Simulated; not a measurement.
# F8Cs2Ga2, a composed functional: a self-consistent calculation at fixed positions

Program: an electronic-structure code (development build), plane waves with its own PAW datasets. The cell is a known structure type with other elements put in, at an estimated volume. It was generated, and needn't be a real material.

## Input

Lengths are in Å, energies in eV and positions fractional. Keys for the starting density, mixing and convergence are left out.

```yaml
crystal:
  lattice:
    - [6.548395, 0.0, 0.0]
    - [0.0, 4.836696, 0.0]
    - [-3.147073, 0.0, 7.820689]
  atoms:
    - { symbol: F, position: [0.5457, 0.956, 0.704] }
    - { symbol: F, position: [0.4543, 0.456, 0.296] }
    - { symbol: Cs, position: [0.09711, 0.7934, 0.78213] }
    - { symbol: Cs, position: [0.90289, 0.2934, 0.21787] }
    - { symbol: F, position: [0.494, 0.3642, 0.8738] }
    - { symbol: F, position: [0.506, 0.8642, 0.1262] }
    - { symbol: Ga, position: [0.54168, 0.2912, 0.68915] }
    - { symbol: Ga, position: [0.45832, 0.7912, 0.31085] }
    - { symbol: F, position: [0.8398, 0.315, 0.8337] }
    - { symbol: F, position: [0.1602, 0.815, 0.1663] }
    - { symbol: F, position: [0.2339, 0.283, 0.5867] }
    - { symbol: F, position: [0.7661, 0.783, 0.4133] }
kpoints:
  mp_grid: { grid: [3, 4, 3], shift: [0.0, 0.0, 0.0] }
magnetization:
  spin_polarized: false
scf:
  occupations: { method: fermi_dirac }
  lower_state_search: "off"
hamiltonian:
  pseudopotentials: { kind: paw }
  xc: { exchange: { slater: 0.58, pbe: 0.42 }, correlation: pbe }
basis:
  ecutwfc: 420
```

## Result

- Free energy: -24874.1398 eV per cell, -2072.8450 eV per atom (its zero depends on the PAW datasets)
- Energy extrapolated to zero smearing: -24874.1398 eV per cell
- Valence electrons: 100
- k-points at the start of the run: 15
- Spin: not polarised

Electrons near each atom are the smooth valence density's integral over a sphere (radii in Å: F 0.96, Cs 1.40, Ga 1.40). The spheres may overlap, only waves up to 11 Å⁻¹ are summed, and the values aren't ionic charges.

| Atom | Electrons |
|---|---|
| F 1 | 6.80 |
| F 2 | 6.80 |
| Cs 3 | 6.67 |
| Cs 4 | 6.67 |
| F 5 | 6.74 |
| F 6 | 6.74 |
| Ga 7 | 14.05 |
| Ga 8 | 14.05 |
| F 9 | 6.65 |
| F 10 | 6.65 |
| F 11 | 6.65 |
| F 12 | 6.65 |

Long-wave Fourier components of the smooth valence density, as its integral over the cell times exp(-iG·r), in electrons:

| h k l | d, Å | Re | Im |
|---|---|---|---|
| 0 0 1 | 7.821 | -4.82 | 0.00 |
| 1 0 0 | 6.075 | -28.7 | 0.00 |
| 1 0 -1 | 6.005 | 11.0 | 0.00 |
| 0 1 1 | 4.114 | 28.8 | -2.20 |
| 0 1 -1 | 4.114 | -28.8 | 2.20 |
| 1 0 1 | 4.111 | 0.46 | 0.00 |
| 1 0 -2 | 4.047 | 26.4 | 0.00 |
| 0 0 2 | 3.910 | -33.8 | 0.00 |
| 1 1 0 | 3.784 | 5.99 | -0.59 |
| 1 -1 0 | 3.784 | -5.99 | -0.59 |
| 1 1 -1 | 3.767 | 35.6 | -3.70 |
| 1 -1 -1 | 3.767 | -35.6 | -3.70 |
| 2 0 -1 | 3.274 | -5.56 | 0.00 |
| 1 1 1 | 3.132 | -5.96 | -5.65 |

This state isn't known to be the ground state.
